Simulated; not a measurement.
# Sn4Sr4, PBE: a self-consistent calculation at fixed positions

Program: an electronic-structure code (development build), plane waves with its own PAW datasets. The cell is strained, with displaced atoms. It was generated, and needn't be a real material.

## Input

Lengths are in Å, energies in eV and positions fractional. Keys for the starting density, mixing and convergence are left out.

```yaml
crystal:
  lattice:
    - [5.101907, -0.09352, 0.151856]
    - [2.527365, -5.968775, -4.161323]
    - [-2.796892, 6.211133, -4.637833]
  atoms:
    - { symbol: Sn, position: [0.424289, 0.453674, 0.324361] }
    - { symbol: Sn, position: [0.428871, 0.931837, 0.757108] }
    - { symbol: Sn, position: [0.653454, 0.074988, 0.23179] }
    - { symbol: Sn, position: [0.641426, 0.563217, 0.737917] }
    - { symbol: Sr, position: [0.115299, 0.754126, 0.000447] }
    - { symbol: Sr, position: [0.136678, 0.245493, 0.52881] }
    - { symbol: Sr, position: [0.872808, 0.761054, 0.4773] }
    - { symbol: Sr, position: [0.901795, 0.210538, 0.954182] }
kpoints:
  mp_grid: { grid: [4, 3, 3], shift: [0.0, 0.5, 0.0] }
magnetization:
  spin_polarized: false
scf:
  occupations: { method: gaussian, width: 0.0128 }
  lower_state_search: "off"
hamiltonian:
  pseudopotentials: { kind: paw }
  xc: pbe
basis:
  ecutwfc: 420
```

## Result

- Free energy: -38277.3334 eV per cell, -4784.6667 eV per atom (its zero depends on the PAW datasets)
- Energy extrapolated to zero smearing: -38277.3329 eV per cell
- Valence electrons: 96
- k-points at the start of the run: 19
- Spin: not polarised

Electrons near each atom are the smooth valence density's integral over a sphere (radii in Å: Sn 1.40, Sr 1.40). The spheres may overlap, only waves up to 11 Å⁻¹ are summed, and the values aren't ionic charges.

| Atom | Electrons |
|---|---|
| Sn 1 | 12.34 |
| Sn 2 | 12.41 |
| Sn 3 | 12.36 |
| Sn 4 | 12.41 |
| Sr 5 | 8.07 |
| Sr 6 | 8.08 |
| Sr 7 | 8.06 |
| Sr 8 | 8.04 |

Long-wave Fourier components of the smooth valence density, as the integral over the cell of the density times exp(-iG·r), in electrons:

| h k l | d, Å | Re | Im |
|---|---|---|---|
| 0 0 1 | 7.284 | -4.80 | 4.05 |
| 0 1 0 | 6.927 | 2.10 | 1.01 |
| 0 1 -1 | 6.034 | 22.5 | 1.32 |
| 1 1 -1 | 4.751 | -24.4 | 6.85 |
| 1 0 0 | 4.635 | -12.7 | 6.87 |
| 1 0 -1 | 4.522 | 3.79 | 2.12 |
| 0 1 1 | 4.389 | -4.18 | 1.13 |
| 1 1 0 | 4.296 | 2.56 | 0.53 |
| 0 1 -2 | 3.732 | -1.78 | 5.94 |
| 1 1 -2 | 3.723 | 5.01 | -2.90 |
| 0 0 2 | 3.642 | -13.0 | 7.59 |
| 0 2 -1 | 3.586 | 0.03 | -3.78 |
| 1 -1 0 | 3.522 | 2.77 | 2.38 |
| 1 2 -1 | 3.505 | 2.52 | 3.25 |

This state isn't known to be the ground state.
